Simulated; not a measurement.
# Cu4P4Li8As, r2SCAN: a self-consistent calculation at fixed positions

Program: an electronic-structure code (development build), plane waves with its own PAW datasets. The cell is a crystal's, with a point defect. It was generated, and needn't be a real material.

## Input

Lengths are in Å, energies in eV and positions fractional. Keys for the starting density, mixing and convergence are left out.

```yaml
crystal:
  lattice:
    - [6.471358, 3.706045, 0.083716]
    - [-2.136664, 3.670615, 0.005593]
    - [4.378394, 0.072957, 8.072803]
  atoms:
    - { symbol: Cu, position: [0.380633, 0.613263, 0.247273] }
    - { symbol: Cu, position: [0.877029, 0.113455, 0.241037] }
    - { symbol: Cu, position: [0.13446, 0.857292, 0.732545] }
    - { symbol: Cu, position: [0.647392, 0.377237, 0.745499] }
    - { symbol: P, position: [0.222369, 0.133058, 0.246906] }
    - { symbol: P, position: [0.700633, 0.638059, 0.248519] }
    - { symbol: P, position: [0.302177, 0.374521, 0.765569] }
    - { symbol: P, position: [0.788743, 0.887985, 0.736676] }
    - { symbol: Li, position: [0.024687, 0.261223, 0.589394] }
    - { symbol: Li, position: [0.526472, 0.824749, 0.601626] }
    - { symbol: Li, position: [0.127074, 0.582604, 0.074299] }
    - { symbol: Li, position: [0.632285, 0.045651, 0.082411] }
    - { symbol: Li, position: [0.375065, 0.920468, 0.921745] }
    - { symbol: Li, position: [0.875772, 0.475981, 0.932466] }
    - { symbol: Li, position: [0.474564, 0.204617, 0.405306] }
    - { symbol: Li, position: [0.957561, 0.704219, 0.403528] }
    - { symbol: As, position: [0.519271, 0.55743, 0.010634] }
kpoints:
  mp_grid: { grid: [3, 5, 3], shift: [0.5, 0.0, 0.5] }
magnetization:
  spin_polarized: false
scf:
  occupations: { method: fermi_dirac, width: 0.0447 }
  lower_state_search: "off"
hamiltonian:
  pseudopotentials: { kind: paw }
  xc: r2scan
total_charge: 2
basis:
  ecutwfc: 500
```

## Result

- Free energy: -36085.6586 eV per cell, -2122.6858 eV per atom (its zero depends on the PAW datasets)
- Energy extrapolated to zero smearing: -36085.6485 eV per cell
- Valence electrons: 133
- k-points at the start of the run: 23
- Spin: not polarised

Electrons near each atom are the smooth valence density's integral over a sphere (radii in Å: Cu 1.40, P 1.39, Li 1.40, As 1.40). The spheres may overlap, only waves up to 11 Å⁻¹ are summed, and the values aren't ionic charges.

| Atom | Electrons |
|---|---|
| Cu 1 | 19.23 |
| Cu 2 | 18.33 |
| Cu 3 | 18.24 |
| Cu 4 | 18.85 |
| P 5 | 4.38 |
| P 6 | 4.44 |
| P 7 | 4.36 |
| P 8 | 4.42 |
| Li 9 | 2.67 |
| Li 10 | 2.65 |
| Li 11 | 2.73 |
| Li 12 | 2.97 |
| Li 13 | 2.88 |
| Li 14 | 2.70 |
| Li 15 | 2.60 |
| Li 16 | 2.57 |
| As 17 | 14.81 |

Long-wave Fourier components of the smooth valence density, as its integral over the cell times exp(-iG·r), in electrons:

| h k l | d, Å | Re | Im |
|---|---|---|---|
| 0 0 1 | 8.032 | 13.7 | -1.17 |
| 1 0 1 | 6.822 | -14.6 | 4.52 |
| 1 0 0 | 6.705 | -13.6 | 3.15 |
| 1 0 2 | 4.397 | -11.0 | -1.23 |
| 1 0 -1 | 4.303 | -12.2 | 0.12 |
| 0 1 0 | 4.109 | -11.6 | 6.37 |
| 0 1 -1 | 4.103 | -11.6 | 4.05 |
| 0 0 2 | 4.016 | -55.9 | -8.68 |
| 2 0 1 | 3.728 | 59.6 | -7.73 |
| 1 -1 1 | 3.702 | 60.2 | -2.78 |
| 1 1 0 | 3.679 | 60.7 | -4.73 |
| 2 0 2 | 3.411 | 14.0 | -4.24 |
| 1 -1 2 | 3.373 | 8.06 | 1.03 |
| 1 1 1 | 3.362 | 10.8 | -5.03 |

This state isn't known to be the ground state.
